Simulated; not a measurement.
# S2TlCo2, a composed functional: a self-consistent calculation at fixed positions

Program: an electronic-structure code (development build), plane waves with its own PAW datasets. The cell matches entry 1524706 of the Crystallography Open Database, at 0.967 times its volume per atom.

## Input

Lengths are in Å, energies in eV and positions fractional. Keys for the starting density, mixing and convergence are left out.

```yaml
crystal:
  lattice:
    - [-1.84972456, 1.84972456, 6.40604955]
    - [1.84972456, -1.84972456, 6.40604955]
    - [1.84972456, 1.84972456, -6.40604955]
  atoms:
    - { symbol: S, position: [0.3474, 0.3474, 0.0] }
    - { symbol: S, position: [0.6526, 0.6526, 0.0] }
    - { symbol: Tl, position: [0.0, 0.0, 0.0] }
    - { symbol: Co, position: [0.75, 0.25, 0.5] }
    - { symbol: Co, position: [0.25, 0.75, 0.5] }
kpoints:
  mp_grid: { grid: [5, 5, 7], shift: [0.0, 0.0, 0.0] }
magnetization:
  spin_polarized: false
scf:
  occupations: { method: fermi_dirac }
  lower_state_search: "off"
hamiltonian:
  pseudopotentials: { kind: paw }
  xc: { exchange: { b88: 0.5, pbe: 0.5 }, correlation: pbe }
basis:
  ecutwfc: 420
```

## Result

- Free energy: -23534.8194 eV per cell, -4706.9639 eV per atom (its zero depends on the PAW datasets)
- Energy extrapolated to zero smearing: -23534.7106 eV per cell
- Valence electrons: 59
- k-points at the start of the run: 54
- Spin: not polarised

Electrons near each atom are the smooth valence density's integral over a sphere (radii in Å: S 1.32, Tl 1.40, Co 1.39). The spheres may overlap, only waves up to 11 Å⁻¹ are summed, and the values aren't ionic charges.

| Atom | Electrons |
|---|---|
| S 1 | 5.59 |
| S 2 | 5.59 |
| Tl 3 | 11.19 |
| Co 4 | 17.19 |
| Co 5 | 17.19 |

Long-wave Fourier components of the smooth valence density, as its integral over the cell times exp(-iG·r), in electrons:

| h k l | d, Å | Re | Im |
|---|---|---|---|
| 1 1 -1 | 6.406 | -23.9 | 0.00 |
| 0 1 0 | 3.554 | 4.27 | 0.00 |
| 0 1 -1 | 3.554 | 4.27 | 0.00 |
| 1 0 0 | 3.554 | 4.27 | 0.00 |
| 1 0 -1 | 3.554 | 4.27 | 0.00 |
| 2 2 -2 | 3.203 | 29.0 | 0.00 |
| 1 2 -2 | 2.796 | 10.7 | 0.00 |
| 1 2 -1 | 2.796 | 10.7 | 0.00 |
| 2 1 -2 | 2.796 | 10.7 | 0.00 |
| 2 1 -1 | 2.796 | 10.7 | 0.00 |
| 0 0 1 | 2.616 | -13.5 | 0.00 |
| 1 -1 0 | 2.616 | -13.5 | 0.00 |
| 2 0 -1 | 2.422 | 26.4 | 0.00 |
| 0 2 -1 | 2.422 | 26.4 | 0.00 |

This state isn't known to be the ground state.
